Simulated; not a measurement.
# Ca6Ge2O2H, r2SCAN: a self-consistent calculation at fixed positions

Program: an electronic-structure code (development build), plane waves with its own PAW datasets. The cell is a crystal's, with a point defect. It was generated, and needn't be a real material.

## Input

Lengths are in Å, energies in eV and positions fractional. Keys for the starting density, mixing and convergence are left out.

```yaml
crystal:
  lattice:
    - [-3.711963, 3.365133, 4.821878]
    - [3.677964, -3.519255, 4.906818]
    - [3.436265, 3.243557, -4.930859]
  atoms:
    - { symbol: Ca, position: [0.260501, 0.243883, 0.980887] }
    - { symbol: Ca, position: [0.742399, 0.764726, 0.019756] }
    - { symbol: Ca, position: [0.26289, 0.273737, 0.515437] }
    - { symbol: Ca, position: [0.212194, 0.713014, 0.992759] }
    - { symbol: Ca, position: [0.744024, 0.733915, 0.507443] }
    - { symbol: Ca, position: [0.754621, 0.251784, 0.980791] }
    - { symbol: Ge, position: [0.261444, 0.750603, 0.51275] }
    - { symbol: Ge, position: [0.74946, 0.271362, 0.508729] }
    - { symbol: O, position: [0.987679, 0.985219, 0.01092] }
    - { symbol: O, position: [0.535462, 0.500595, 0.018938] }
    - { symbol: H, position: [0.025885, 0.938117, 0.500253] }
kpoints:
  mp_grid: { grid: [4, 3, 4], shift: [0.5, 0.0, 0.5] }
magnetization:
  spin_polarized: false
scf:
  occupations: { method: fermi_dirac }
  lower_state_search: "off"
hamiltonian:
  pseudopotentials: { kind: paw }
  xc: r2scan
basis:
  ecutwfc: 500
```

## Result

- Free energy: -20699.5111 eV per cell, -1881.7737 eV per atom (its zero depends on the PAW datasets)
- Energy extrapolated to zero smearing: -20699.4816 eV per cell
- Valence electrons: 101
- k-points at the start of the run: 24
- Spin: not polarised

Electrons near each atom are the smooth valence density's integral over a sphere (radii in Å: Ca 1.40, Ge 1.40, O 0.95, H 0.66). The spheres may overlap, only waves up to 11 Å⁻¹ are summed, and the values aren't ionic charges.

| Atom | Electrons |
|---|---|
| Ca 1 | 8.45 |
| Ca 2 | 8.55 |
| Ca 3 | 8.49 |
| Ca 4 | 8.43 |
| Ca 5 | 8.52 |
| Ca 6 | 8.44 |
| Ge 7 | 12.81 |
| Ge 8 | 12.83 |
| O 9 | 5.66 |
| O 10 | 5.70 |
| H 11 | 0.63 |

Long-wave Fourier components of the smooth valence density, as its integral over the cell times exp(-iG·r), in electrons:

| h k l | d, Å | Re | Im |
|---|---|---|---|
| 1 0 -1 | 5.757 | 0.16 | 1.67 |
| 0 1 0 | 5.708 | -3.75 | 0.79 |
| 0 1 -1 | 5.541 | -0.76 | 0.00 |
| 1 0 0 | 5.375 | 0.35 | 1.94 |
| 1 -1 0 | 5.035 | 2.65 | -2.20 |
| 1 1 -1 | 4.862 | -0.03 | 4.21 |
| 0 0 1 | 4.646 | 0.84 | 2.85 |
| 1 -1 -1 | 3.548 | 17.6 | 2.75 |
| 0 2 -1 | 3.531 | 17.9 | -0.89 |
| 2 0 -1 | 3.466 | 18.3 | -1.29 |
| 1 1 -2 | 3.409 | 18.7 | 2.18 |
| 1 1 0 | 3.312 | 18.0 | 1.26 |
| 1 -1 1 | 3.295 | 16.9 | -2.25 |
| 1 -2 0 | 3.077 | 5.06 | 0.14 |

This state isn't known to be the ground state.
